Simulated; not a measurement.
# Mn4Pu2, a composed functional: a self-consistent calculation at fixed positions

Program: an electronic-structure code (development build), plane waves with its own PAW datasets. The cell matches entry 1522811 of the Crystallography Open Database, at 1.000 times its volume per atom.

## Input

Lengths are in Å, energies in eV and positions fractional. Keys for the starting density, mixing and convergence are left out.

```yaml
crystal:
  lattice:
    - [0.0, 3.64435469, 3.64435469]
    - [3.64435469, 0.0, 3.64435469]
    - [3.64435469, 3.64435469, 0.0]
  symmetry: { detect: false, time_reversal: true }
  atoms:
    - { symbol: Mn, position: [0.625, 0.625, 0.625], spin: 4.5 }
    - { symbol: Mn, position: [0.125, 0.625, 0.625], spin: 4.5 }
    - { symbol: Mn, position: [0.625, 0.625, 0.125], spin: 4.5 }
    - { symbol: Mn, position: [0.625, 0.125, 0.625], spin: 4.5 }
    - { symbol: Pu, position: [0.0, 0.0, 0.0], spin: 5.0 }
    - { symbol: Pu, position: [0.25, 0.25, 0.25], spin: 5.0 }
kpoints:
  mp_grid: { grid: [4, 4, 4], shift: [0.0, 0.0, 0.0] }
magnetization:
  spin_polarized: true
scf:
  occupations: { method: fermi_dirac }
  lower_state_search: standard
hamiltonian:
  pseudopotentials: { kind: paw }
  xc:
    exchange: { pbe: { weight: 1.0, kappa: 0.87, mu: 0.1758 } }
    correlation: { lyp: 1.0 }
basis:
  ecutwfc: 420
```

## Result

- Free energy: -45454.5425 eV per cell, -7575.7571 eV per atom (its zero depends on the PAW datasets)
- Energy extrapolated to zero smearing: -45454.2903 eV per cell
- Valence electrons: 92
- k-points at the start of the run: 36
- Spin: collinear
- Total spin moment of the cell: about 1.4 μB

Electrons near each atom are the smooth valence density's integral over a sphere (radii in Å: Mn 1.40, Pu 1.40). The spheres may overlap, only waves up to 11 Å⁻¹ are summed, and the values aren't ionic charges. The spin moments are the program's own, from other spheres that don't overlap.

| Atom | Electrons | Spin moment, μB |
|---|---|---|
| Mn 1 | 14.74 | -2.15 |
| Mn 2 | 14.74 | -2.15 |
| Mn 3 | 14.74 | -2.15 |
| Mn 4 | 14.74 | -2.15 |
| Pu 5 | 13.51 | 4.68 |
| Pu 6 | 13.51 | 4.68 |

Long-wave Fourier components of the smooth valence density, as the integral over the cell of the density times exp(-iG·r), in electrons:

| h k l | d, Å | Re | Im |
|---|---|---|---|
| 0 0 1 | 4.208 | -6.87 | 6.87 |
| 0 1 0 | 4.208 | -6.87 | 6.87 |
| 1 0 0 | 4.208 | -6.87 | 6.87 |
| 1 1 1 | 4.208 | -6.87 | -6.87 |
| 0 1 -1 | 2.577 | 11.8 | 0.00 |
| 1 0 -1 | 2.577 | 11.8 | 0.00 |
| 1 1 2 | 2.577 | 11.8 | 0.00 |
| 1 2 1 | 2.577 | 11.8 | 0.00 |
| 1 -1 0 | 2.577 | 11.8 | 0.00 |
| 2 1 1 | 2.577 | 11.8 | 0.00 |
| 1 2 2 | 2.198 | 15.9 | -15.9 |
| 2 1 2 | 2.198 | 15.9 | -15.9 |
| 0 1 2 | 2.198 | 15.9 | 15.9 |
| 0 2 1 | 2.198 | 15.9 | 15.9 |

This state isn't known to be the ground state. An open f shell has many self-consistent states, and a run often ends in a higher one.
